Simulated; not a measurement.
# ErCd7S8, PBE +U: a self-consistent calculation at fixed positions

Program: an electronic-structure code (development build), plane waves with its own PAW datasets. The cell is a crystal's, with a point defect. It was generated, and needn't be a real material.

## Input

Lengths are in Å, energies in eV and positions fractional. Keys for the starting density, mixing and convergence are left out.

```yaml
crystal:
  lattice:
    - [0.0, 5.83165879, 5.83165879]
    - [5.83165879, 0.0, 5.83165879]
    - [5.83165879, 5.83165879, 0.0]
  atoms:
    - { symbol: Er, position: [0.0, 0.0, 0.0], spin: 3.0 }
    - { symbol: Cd, position: [0.0, 0.0, 0.5] }
    - { symbol: Cd, position: [0.0, 0.5, 0.0] }
    - { symbol: Cd, position: [0.0, 0.5, 0.5] }
    - { symbol: Cd, position: [0.5, 0.0, 0.0] }
    - { symbol: Cd, position: [0.5, 0.0, 0.5] }
    - { symbol: Cd, position: [0.5, 0.5, 0.0] }
    - { symbol: Cd, position: [0.5, 0.5, 0.5] }
    - { symbol: S, position: [0.125, 0.125, 0.125] }
    - { symbol: S, position: [0.125, 0.125, 0.625] }
    - { symbol: S, position: [0.125, 0.625, 0.125] }
    - { symbol: S, position: [0.125, 0.625, 0.625] }
    - { symbol: S, position: [0.625, 0.125, 0.125] }
    - { symbol: S, position: [0.625, 0.125, 0.625] }
    - { symbol: S, position: [0.625, 0.625, 0.125] }
    - { symbol: S, position: [0.625, 0.625, 0.625] }
kpoints:
  mp_grid: { grid: [3, 3, 3], shift: [0.0, 0.0, 0.0] }
magnetization:
  spin_polarized: true
scf:
  occupations: { method: fermi_dirac, width: 0.078 }
hamiltonian:
  pseudopotentials: { kind: paw }
  xc: pbe
  hubbard:
    projectors: all-electron-ortho-atomic
    sites: [{ species: Er, l: f, u_eff: 5.75 }]
basis:
  ecutwfc: 420
total_charge: 1
```

## Result

- Free energy: -77105.2961 eV per cell, -4819.0810 eV per atom (its zero depends on the PAW datasets)
- Energy extrapolated to zero smearing: -77105.2961 eV per cell
- Valence electrons: 209
- k-points at the start of the run: 14 (the crystal's symmetry wasn't imposed)
- Spin: collinear

Electrons near each atom are the smooth valence density's integral over a sphere (radii in Å: Er 1.40, Cd 1.40, S 1.32). The spheres may overlap, only waves up to 11 Å⁻¹ are summed, and the values aren't ionic charges. The spin moments are the program's own, from other spheres that don't overlap.

| Atom | Electrons | Spin moment, μB |
|---|---|---|
| Er 1 | 19.94 | 2.99 |
| Cd 2 | 18.76 | 0.00 |
| Cd 3 | 18.76 | 0.00 |
| Cd 4 | 18.76 | 0.00 |
| Cd 5 | 18.76 | 0.00 |
| Cd 6 | 18.76 | 0.00 |
| Cd 7 | 18.76 | 0.00 |
| Cd 8 | 18.76 | 0.00 |
| S 9 | 5.44 | -0.01 |
| S 10 | 5.44 | -0.01 |
| S 11 | 5.44 | -0.01 |
| S 12 | 5.36 | 0.00 |
| S 13 | 5.44 | -0.01 |
| S 14 | 5.36 | 0.00 |
| S 15 | 5.36 | 0.00 |
| S 16 | 5.36 | 0.00 |

Eigenvalues of the Hubbard occupation matrices (spin up; spin down):

- Er 1 4f: 1.00 1.00 1.00 1.00 1.00 1.00 1.00; 0.01 0.01 0.01 1.00 1.00 1.00 1.00

Long-wave Fourier components of the smooth valence density, as its integral over the cell times exp(-iG·r), in electrons:

| h k l | d, Å | Re | Im |
|---|---|---|---|
| 0 0 1 | 6.734 | 1.41 | 0.05 |
| 0 1 0 | 6.734 | 1.41 | 0.05 |
| 1 0 0 | 6.734 | 1.41 | 0.05 |
| 1 1 1 | 6.734 | 1.41 | -0.05 |
| 0 1 1 | 5.832 | 1.37 | 0.00 |
| 1 0 1 | 5.832 | 1.37 | 0.00 |
| 1 1 0 | 5.832 | 1.37 | 0.00 |
| 0 1 -1 | 4.124 | 1.12 | 0.00 |
| 1 0 -1 | 4.124 | 1.12 | 0.00 |
| 1 1 2 | 4.124 | 1.12 | 0.00 |
| 1 2 1 | 4.124 | 1.12 | 0.00 |
| 1 -1 0 | 4.124 | 1.12 | 0.00 |
| 2 1 1 | 4.124 | 1.12 | 0.00 |
| 0 1 2 | 3.517 | 1.00 | -0.05 |

This state isn't known to be the ground state. An open f shell has many self-consistent states, and a run often ends in a higher one.
